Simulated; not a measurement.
# NaCd4As3, PBE0: a self-consistent calculation at fixed positions

Program: an electronic-structure code (development build), plane waves with its own PAW datasets. The cell matches entry 4326071 of the Crystallography Open Database, at 1.019 times its volume per atom.

## Input

Lengths are in Å, energies in eV and positions fractional. Keys for the starting density, mixing and convergence are left out.

```yaml
crystal:
  lattice:
    - [2.241243, 3.881941, 0.0]
    - [-2.241243, 3.881941, 0.0]
    - [0.0, -2.58796, 11.297283]
  atoms:
    - { symbol: Na, position: [0.5, 0.5, 0.5] }
    - { symbol: Cd, position: [0.09568, 0.09568, 0.28704] }
    - { symbol: Cd, position: [0.90432, 0.90432, 0.71296] }
    - { symbol: Cd, position: [0.29908, 0.29908, 0.89724] }
    - { symbol: Cd, position: [0.70092, 0.70092, 0.10276] }
    - { symbol: As, position: [0.22053, 0.22053, 0.66159] }
    - { symbol: As, position: [0.77947, 0.77947, 0.33841] }
    - { symbol: As, position: [0.0, 0.0, 0.0] }
kpoints:
  mp_grid: { grid: [3, 3, 1], shift: [0, 0, 0] }
magnetization:
  spin_polarized: false
scf:
  occupations: { method: fermi_dirac }
hamiltonian:
  pseudopotentials: { kind: paw }
  xc: pbe0
basis:
  ecutwfc: 420
```

## Result

The hybrid ran on the mesh above. Its free energy and density were then corrected to a 5×5×2 mesh, by adding the change that a PBE run showed between the two meshes.

- Free energy: -49090.3884 eV per cell, -6136.2986 eV per atom (its zero depends on the PAW datasets)
- Valence electrons: 134
- k-points at the start of the run: 4
- Spin: not polarised

Electrons near each atom are the smooth valence density's integral over a sphere (radii in Å: Na 1.40, Cd 1.40, As 1.40). The spheres may overlap, only waves up to 11 Å⁻¹ are summed, and the values aren't ionic charges.

| Atom | Electrons |
|---|---|
| Na 1 | 8.22 |
| Cd 2 | 18.75 |
| Cd 3 | 18.75 |
| Cd 4 | 18.67 |
| Cd 5 | 18.67 |
| As 6 | 14.14 |
| As 7 | 14.14 |
| As 8 | 14.07 |

Long-wave Fourier components of the smooth valence density, as its integral over the cell times exp(-iG·r), in electrons:

| h k l | d, Å | Re | Im |
|---|---|---|---|
| 0 0 1 | 11.297 | 12.4 | 0.00 |
| 0 0 2 | 5.649 | -12.4 | 0.00 |
| 0 1 0 | 3.857 | 24.8 | 0.00 |
| 1 0 0 | 3.857 | 24.8 | 0.00 |
| 1 1 -1 | 3.857 | 24.8 | 0.00 |
| 0 1 -1 | 3.784 | -16.7 | 0.00 |
| 1 0 -1 | 3.784 | -16.7 | 0.00 |
| 1 1 0 | 3.784 | -16.7 | 0.00 |
| 0 0 3 | 3.766 | 36.0 | 0.00 |
| 0 1 1 | 3.529 | 22.5 | 0.00 |
| 1 1 -2 | 3.529 | 22.5 | 0.00 |
| 1 0 1 | 3.529 | 22.5 | 0.00 |
| 0 1 -2 | 3.369 | -36.2 | 0.00 |
| 1 0 -2 | 3.369 | -36.2 | 0.00 |

This state isn't known to be the ground state.
